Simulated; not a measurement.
# SnSb, r2SCAN: a self-consistent calculation at fixed positions

Program: an electronic-structure code (development build), plane waves with its own PAW datasets. The cell is a known structure type with other elements put in, at an estimated volume. It was generated, and needn't be a real material.

## Input

Lengths are in Å, energies in eV and positions fractional. Keys for the starting density, mixing and convergence are left out.

```yaml
crystal:
  lattice:
    - [0.0, 3.010385, 3.010385]
    - [3.010385, 0.0, 3.010385]
    - [3.010385, 3.010385, 0.0]
  atoms:
    - { symbol: Sn, position: [0.0, 0.0, 0.0] }
    - { symbol: Sb, position: [0.5, 0.5, 0.5] }
kpoints:
  mp_grid: { grid: [5, 5, 5], shift: [0.0, 0.0, 0.0] }
magnetization:
  spin_polarized: false
scf:
  occupations: { method: gaussian, width: 0.0239 }
  lower_state_search: "off"
hamiltonian:
  pseudopotentials: { kind: paw }
  xc: r2scan
basis:
  ecutwfc: 500
```

## Result

- Free energy: -12537.6647 eV per cell, -6268.8324 eV per atom (its zero depends on the PAW datasets)
- Energy extrapolated to zero smearing: -12537.6641 eV per cell
- Valence electrons: 29
- k-points at the start of the run: 10
- Spin: not polarised

Electrons near each atom are the smooth valence density's integral over a sphere (radii in Å: Sn 1.40, Sb 1.40). The spheres may overlap, only waves up to 11 Å⁻¹ are summed, and the values aren't ionic charges.

| Atom | Electrons |
|---|---|
| Sn 1 | 12.20 |
| Sb 2 | 13.14 |

Long-wave Fourier components of the smooth valence density, as its integral over the cell times exp(-iG·r), in electrons:

| h k l | d, Å | Re | Im |
|---|---|---|---|
| 0 0 1 | 3.476 | -0.81 | 0.00 |
| 0 1 0 | 3.476 | -0.81 | 0.00 |
| 1 0 0 | 3.476 | -0.81 | 0.00 |
| 1 1 1 | 3.476 | -0.81 | 0.00 |
| 0 1 1 | 3.010 | 17.0 | 0.00 |
| 1 0 1 | 3.010 | 17.0 | 0.00 |
| 1 1 0 | 3.010 | 17.0 | 0.00 |
| 0 1 -1 | 2.129 | 11.9 | 0.00 |
| 1 0 -1 | 2.129 | 11.9 | 0.00 |
| 1 1 2 | 2.129 | 11.9 | 0.00 |
| 1 2 1 | 2.129 | 11.9 | 0.00 |
| 1 -1 0 | 2.129 | 11.9 | 0.00 |
| 2 1 1 | 2.129 | 11.9 | 0.00 |
| 0 1 2 | 1.815 | -0.60 | 0.00 |

This state isn't known to be the ground state.
